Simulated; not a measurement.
# Al2C2Mg, r2SCAN: a self-consistent calculation at fixed positions

Program: an electronic-structure code (development build), plane waves with its own PAW datasets. The cell is a crystal's, with a point defect. It was generated, and needn't be a real material.

## Input

Lengths are in Å, energies in eV and positions fractional. Keys for the starting density, mixing and convergence are left out.

```yaml
crystal:
  lattice:
    - [3.433673, -0.032195, -0.005657]
    - [-1.744718, 2.971224, 0.027915]
    - [-0.009745, 0.049896, 5.588457]
  atoms:
    - { symbol: Al, position: [0.416745, 0.661442, 0.358323] }
    - { symbol: C, position: [0.655251, 0.309001, 0.584749] }
    - { symbol: C, position: [0.302616, 0.626656, 0.726736] }
    - { symbol: Al, position: [0.666354, 0.325334, 0.258361] }
    - { symbol: Mg, position: [0.982307, 0.008916, 0.99684] }
kpoints:
  mp_grid: { grid: [6, 6, 3], shift: [0.0, 0.0, 0.5] }
magnetization:
  spin_polarized: false
scf:
  occupations: { method: fermi_dirac }
  lower_state_search: "off"
hamiltonian:
  pseudopotentials: { kind: paw }
  xc: r2scan
basis:
  ecutwfc: 500
```

## Result

- Free energy: -3497.7869 eV per cell, -699.5574 eV per atom (its zero depends on the PAW datasets)
- Energy extrapolated to zero smearing: -3497.7657 eV per cell
- Valence electrons: 24
- k-points at the start of the run: 56
- Spin: not polarised

Electrons near each atom are the smooth valence density's integral over a sphere (radii in Å: Al 1.40, C 1.06, Mg 1.40). The spheres may overlap, only waves up to 11 Å⁻¹ are summed, and the values aren't ionic charges.

| Atom | Electrons |
|---|---|
| Al 1 | 3.32 |
| C 2 | 3.61 |
| C 3 | 3.43 |
| Al 4 | 3.76 |
| Mg 5 | 9.33 |

Long-wave Fourier components of the smooth valence density, as its integral over the cell times exp(-iG·r), in electrons:

| h k l | d, Å | Re | Im |
|---|---|---|---|
| 0 0 1 | 5.588 | 4.08 | 1.75 |
| 1 -1 0 | 2.993 | 4.39 | 1.42 |
| 0 1 0 | 2.954 | 4.07 | -0.94 |
| 1 0 0 | 2.945 | 4.21 | 0.71 |
| 0 0 2 | 2.794 | 5.23 | -1.78 |
| 1 -1 -1 | 2.651 | 8.67 | 3.42 |
| 0 1 1 | 2.631 | 7.00 | -0.45 |
| 1 -1 1 | 2.626 | 6.68 | 0.99 |
| 1 0 1 | 2.611 | 8.91 | -1.14 |
| 1 0 -1 | 2.599 | 6.57 | 0.36 |
| 0 1 -1 | 2.593 | 7.95 | 2.29 |
| 1 -1 -2 | 2.054 | 6.25 | -1.50 |
| 0 1 2 | 2.048 | 5.73 | -0.97 |
| 1 0 2 | 2.033 | 6.13 | 3.20 |

This state isn't known to be the ground state.
